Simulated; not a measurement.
# Ba2Zn2P2F2, r2SCAN: a self-consistent calculation at fixed positions

Program: an electronic-structure code (development build), plane waves with its own PAW datasets. The cell is disordered. It was generated, and needn't be a real material.

## Input

Lengths are in Å, energies in eV and positions fractional. Keys for the starting density, mixing and convergence are left out.

```yaml
crystal:
  lattice:
    - [5.830024, -1.186862, 0.896934]
    - [-1.01064, 5.535303, -0.452041]
    - [0.109149, -0.832145, 5.822816]
  atoms:
    - { symbol: Ba, position: [0.51783, 0.713708, 0.982055] }
    - { symbol: Ba, position: [0.127834, 0.742344, 0.566336] }
    - { symbol: Zn, position: [0.900908, 0.234888, 0.210166] }
    - { symbol: Zn, position: [0.757971, 0.279001, 0.832718] }
    - { symbol: P, position: [0.037697, 0.85121, 0.106772] }
    - { symbol: P, position: [0.408451, 0.321559, 0.519486] }
    - { symbol: F, position: [0.665967, 0.693486, 0.491738] }
    - { symbol: F, position: [0.073132, 0.182884, 0.849048] }
kpoints:
  mp_grid: { grid: [3, 4, 3], shift: [0.0, 0.5, 0.5] }
magnetization:
  spin_polarized: false
scf:
  occupations: { method: cold, width: 0.1059 }
  lower_state_search: "off"
hamiltonian:
  pseudopotentials: { kind: paw }
  xc: r2scan
basis:
  ecutwfc: 500
```

## Result

- Free energy: -21718.4336 eV per cell, -2714.8042 eV per atom (its zero depends on the PAW datasets)
- Energy extrapolated to zero smearing: -21718.4339 eV per cell
- Valence electrons: 68
- k-points at the start of the run: 18
- Spin: not polarised

Electrons near each atom are the smooth valence density's integral over a sphere (radii in Å: Ba 1.40, Zn 1.40, P 1.39, F 0.96). The spheres may overlap, only waves up to 11 Å⁻¹ are summed, and the values aren't ionic charges.

| Atom | Electrons |
|---|---|
| Ba 1 | 7.42 |
| Ba 2 | 7.43 |
| Zn 3 | 11.09 |
| Zn 4 | 11.08 |
| P 5 | 4.36 |
| P 6 | 4.12 |
| F 7 | 6.67 |
| F 8 | 6.70 |

Long-wave Fourier components of the smooth valence density, as its integral over the cell times exp(-iG·r), in electrons:

| h k l | d, Å | Re | Im |
|---|---|---|---|
| 0 0 1 | 5.695 | 5.08 | 5.57 |
| 1 0 0 | 5.527 | 10.2 | 12.4 |
| 0 1 0 | 5.154 | -1.65 | -7.79 |
| 1 -1 0 | 4.677 | -2.40 | 9.17 |
| 1 0 1 | 4.231 | 5.39 | 0.69 |
| 0 1 -1 | 4.175 | 1.77 | -9.45 |
| 1 -1 1 | 4.162 | 0.02 | 8.27 |
| 1 0 -1 | 3.745 | 3.87 | 7.47 |
| 0 1 1 | 3.545 | 7.04 | -12.9 |
| 1 1 0 | 3.244 | 14.9 | -16.0 |
| 1 -1 -1 | 3.238 | -10.5 | 8.97 |
| 2 -1 0 | 2.896 | -10.9 | -3.79 |
| 1 1 -1 | 2.857 | 8.63 | -9.39 |
| 0 0 2 | 2.847 | -0.91 | 5.34 |

This state isn't known to be the ground state.
